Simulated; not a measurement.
# B2I6, r2SCAN: a self-consistent calculation at fixed positions

Program: an electronic-structure code (development build), plane waves with its own PAW datasets. The cell is disordered. It was generated, and needn't be a real material.

## Input

Lengths are in Å, energies in eV and positions fractional. Keys for the starting density, mixing and convergence are left out.

```yaml
crystal:
  lattice:
    - [7.449901, 0.155522, -0.536785]
    - [-0.633518, 7.040856, 0.056619]
    - [-1.147981, 0.164949, 6.408122]
  atoms:
    - { symbol: B, position: [0.917818, 0.123614, 0.005624] }
    - { symbol: B, position: [0.06684, 0.014949, 0.669845] }
    - { symbol: I, position: [0.582882, 0.408575, 0.377641] }
    - { symbol: I, position: [0.477528, 0.198569, 0.857921] }
    - { symbol: I, position: [0.730493, 0.682514, 0.860981] }
    - { symbol: I, position: [0.237854, 0.704237, 0.036772] }
    - { symbol: I, position: [0.092189, 0.463775, 0.527211] }
    - { symbol: I, position: [0.683128, 0.917254, 0.333548] }
kpoints:
  mp_grid: { grid: [3, 3, 3], shift: [0.5, 0.5, 0.0] }
magnetization:
  spin_polarized: false
scf:
  occupations: { method: fermi_dirac, width: 0.0163 }
  lower_state_search: "off"
hamiltonian:
  pseudopotentials: { kind: paw }
  xc: r2scan
basis:
  ecutwfc: 500
```

## Result

- Free energy: -45469.6943 eV per cell, -5683.7118 eV per atom (its zero depends on the PAW datasets)
- Energy extrapolated to zero smearing: -45469.6892 eV per cell
- Valence electrons: 108
- k-points at the start of the run: 14
- Spin: not polarised

Electrons near each atom are the smooth valence density's integral over a sphere (radii in Å: B 1.15, I 1.40). The spheres may overlap, only waves up to 11 Å⁻¹ are summed, and the values aren't ionic charges.

| Atom | Electrons |
|---|---|
| B 1 | 1.75 |
| B 2 | 1.78 |
| I 3 | 14.87 |
| I 4 | 14.91 |
| I 5 | 14.91 |
| I 6 | 14.91 |
| I 7 | 14.92 |
| I 8 | 14.88 |

Long-wave Fourier components of the smooth valence density, as its integral over the cell times exp(-iG·r), in electrons:

| h k l | d, Å | Re | Im |
|---|---|---|---|
| 1 0 0 | 7.229 | -18.2 | 11.1 |
| 0 1 0 | 7.049 | -16.1 | 8.02 |
| 0 0 1 | 6.309 | 1.75 | 0.91 |
| 1 0 -1 | 5.457 | -13.7 | -13.1 |
| 1 -1 0 | 5.202 | -2.31 | -2.08 |
| 1 1 0 | 4.904 | -11.7 | 22.0 |
| 0 1 1 | 4.780 | 15.9 | 13.3 |
| 0 1 -1 | 4.626 | 6.17 | 18.8 |
| 1 -1 -1 | 4.476 | -18.0 | -18.8 |
| 1 0 1 | 4.266 | -2.23 | -3.70 |
| 1 1 -1 | 4.170 | 5.50 | 14.8 |
| 1 -1 1 | 3.670 | 12.0 | -7.61 |
| 1 1 1 | 3.630 | 12.7 | -16.1 |
| 2 0 0 | 3.614 | -7.18 | -30.4 |

This state isn't known to be the ground state.
